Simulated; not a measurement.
# Be6Ni4Pr2, PBE: a self-consistent calculation at fixed positions

Program: an electronic-structure code (development build), plane waves with its own PAW datasets. The cell is a known structure type with other elements put in, then strained and with its atoms displaced. It was generated, and needn't be a real material.

## Input

Lengths are in Å, energies in eV and positions fractional. Keys for the starting density, mixing and convergence are left out.

```yaml
crystal:
  lattice:
    - [4.588462, 3.565145, 0.025929]
    - [4.56664, -3.536808, -0.054024]
    - [0.014188, -0.052432, -4.63951]
  atoms:
    - { symbol: Be, position: [0.468808, 0.924879, 0.747419] }
    - { symbol: Be, position: [0.514786, 0.091055, 0.259266] }
    - { symbol: Be, position: [0.919079, 0.473509, 0.269167] }
    - { symbol: Be, position: [0.088242, 0.520206, 0.756846] }
    - { symbol: Ni, position: [0.190009, 0.200463, 0.023181] }
    - { symbol: Ni, position: [0.790018, 0.807408, 0.498854] }
    - { symbol: Ni, position: [0.799841, 0.810608, 0.989991] }
    - { symbol: Ni, position: [0.197883, 0.207726, 0.503149] }
    - { symbol: Be, position: [0.061076, 0.933973, 0.742047] }
    - { symbol: Be, position: [0.924013, 0.073187, 0.255769] }
    - { symbol: Pr, position: [0.664824, 0.326128, 0.7522] }
    - { symbol: Pr, position: [0.331271, 0.664726, 0.241244] }
kpoints:
  mp_grid: { grid: [3, 3, 4], shift: [0.5, 0.0, 0.0] }
magnetization:
  spin_polarized: false
scf:
  occupations: { method: fermi_dirac }
  lower_state_search: "off"
hamiltonian:
  pseudopotentials: { kind: paw }
  xc: pbe
basis:
  ecutwfc: 420
```

## Result

- Free energy: -37786.7506 eV per cell, -3148.8959 eV per atom (its zero depends on the PAW datasets)
- Energy extrapolated to zero smearing: -37786.3502 eV per cell
- Valence electrons: 110
- k-points at the start of the run: 19
- Spin: not polarised

Electrons near each atom are the smooth valence density's integral over a sphere (radii in Å: Be 1.31, Ni 1.38, Pr 1.40). The spheres may overlap, only waves up to 11 Å⁻¹ are summed, and the values aren't ionic charges.

| Atom | Electrons |
|---|---|
| Be 1 | 2.22 |
| Be 2 | 2.29 |
| Be 3 | 2.21 |
| Be 4 | 2.21 |
| Ni 5 | 18.16 |
| Ni 6 | 18.13 |
| Ni 7 | 18.08 |
| Ni 8 | 18.22 |
| Be 9 | 2.30 |
| Be 10 | 2.35 |
| Pr 11 | 10.52 |
| Pr 12 | 10.50 |

Long-wave Fourier components of the smooth valence density, as its integral over the cell times exp(-iG·r), in electrons:

| h k l | d, Å | Re | Im |
|---|---|---|---|
| 1 0 0 | 5.628 | 13.0 | 0.51 |
| 0 1 0 | 5.594 | 14.0 | -1.41 |
| 0 0 1 | 4.639 | 0.10 | -1.09 |
| 1 1 0 | 4.577 | -34.5 | 1.12 |
| 0 1 1 | 3.609 | 8.41 | 0.63 |
| 1 0 -1 | 3.604 | 13.9 | 0.34 |
| 1 0 1 | 3.555 | -11.4 | -0.78 |
| 1 -1 0 | 3.550 | 49.2 | 4.58 |
| 0 1 -1 | 3.533 | -7.07 | 0.36 |
| 1 1 1 | 3.268 | 0.21 | 0.75 |
| 1 1 -1 | 3.248 | 3.98 | -0.77 |
| 1 -1 -1 | 2.850 | -9.10 | 0.76 |
| 2 0 0 | 2.814 | -45.3 | -2.95 |
| 2 1 0 | 2.810 | -46.9 | -1.39 |

This state isn't known to be the ground state.
